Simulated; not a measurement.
# Sb4In4LuNi5, r2SCAN: a self-consistent calculation at fixed positions

Program: an electronic-structure code (development build), plane waves with its own PAW datasets. The cell is a stack of two films. It was generated, and needn't be a real material.

## Input

Lengths are in Å, energies in eV and positions fractional. Keys for the starting density, mixing and convergence are left out.

```yaml
crystal:
  lattice:
    - [4.834779, 0.053469, -0.009438]
    - [-2.463695, -4.25367, 0.055208]
    - [-0.038028, -0.234907, 19.505575]
  atoms:
    - { symbol: Sb, position: [0.81191, 0.254333, 0.115073] }
    - { symbol: Sb, position: [0.135582, 0.91708, 0.307784] }
    - { symbol: Sb, position: [0.451195, 0.576196, 0.492771] }
    - { symbol: Sb, position: [0.838616, 0.257459, 0.680362] }
    - { symbol: In, position: [0.457684, 0.592393, 0.076077] }
    - { symbol: In, position: [0.82439, 0.270387, 0.257528] }
    - { symbol: In, position: [0.144894, 0.918423, 0.44202] }
    - { symbol: In, position: [0.471055, 0.56645, 0.633004] }
    - { symbol: Lu, position: [0.099369, 0.738291, 0.933844] }
    - { symbol: Ni, position: [0.584339, 0.718588, 0.826071] }
    - { symbol: Ni, position: [0.085364, 0.22619, 0.825773] }
    - { symbol: Ni, position: [0.603434, 0.251878, 0.825165] }
    - { symbol: Ni, position: [0.784754, 0.102573, 0.93566] }
    - { symbol: Ni, position: [0.423366, 0.366119, 0.926145] }
kpoints:
  mp_grid: { grid: [4, 4, 1], shift: [0.5, 0.5, 0.0] }
magnetization:
  spin_polarized: false
scf:
  occupations: { method: fermi_dirac }
  lower_state_search: "off"
hamiltonian:
  pseudopotentials: { kind: paw }
  xc: r2scan
basis:
  ecutwfc: 500
```

## Result

- Free energy: -92412.0440 eV per cell, -6600.8603 eV per atom (its zero depends on the PAW datasets)
- Energy extrapolated to zero smearing: -92411.8310 eV per cell
- Valence electrons: 227
- k-points at the start of the run: 8
- Spin: not polarised

Electrons near each atom are the smooth valence density's integral over a sphere (radii in Å: Sb 1.40, In 1.40, Lu 1.40, Ni 1.38). The spheres may overlap, only waves up to 11 Å⁻¹ are summed, and the values aren't ionic charges.

| Atom | Electrons |
|---|---|
| Sb 1 | 13.12 |
| Sb 2 | 13.16 |
| Sb 3 | 13.12 |
| Sb 4 | 13.02 |
| In 5 | 11.36 |
| In 6 | 11.40 |
| In 7 | 11.44 |
| In 8 | 11.42 |
| Lu 9 | 22.82 |
| Ni 10 | 17.54 |
| Ni 11 | 17.62 |
| Ni 12 | 17.62 |
| Ni 13 | 17.54 |
| Ni 14 | 17.71 |

Long-wave Fourier components of the smooth valence density, as its integral over the cell times exp(-iG·r), in electrons:

| h k l | d, Å | Re | Im |
|---|---|---|---|
| 0 0 1 | 19.501 | 54.5 | 48.1 |
| 0 0 2 | 9.751 | 7.14 | 60.0 |
| 0 0 3 | 6.500 | -23.0 | 33.4 |
| 0 0 4 | 4.875 | -25.6 | 6.79 |
| 1 -1 0 | 4.236 | 2.63 | 17.0 |
| 0 1 0 | 4.225 | -11.0 | -23.8 |
| 1 0 0 | 4.157 | -8.06 | 10.2 |
| 1 -1 -1 | 4.153 | 7.17 | -8.18 |
| 0 1 1 | 4.150 | 12.3 | -34.7 |
| 1 -1 1 | 4.127 | -32.1 | 22.5 |
| 0 1 -1 | 4.109 | -16.5 | -5.79 |
| 1 0 1 | 4.073 | -8.81 | -5.49 |
| 1 0 -1 | 4.058 | 11.0 | 38.2 |
| 0 1 2 | 3.911 | -14.4 | 54.9 |

This state isn't known to be the ground state.
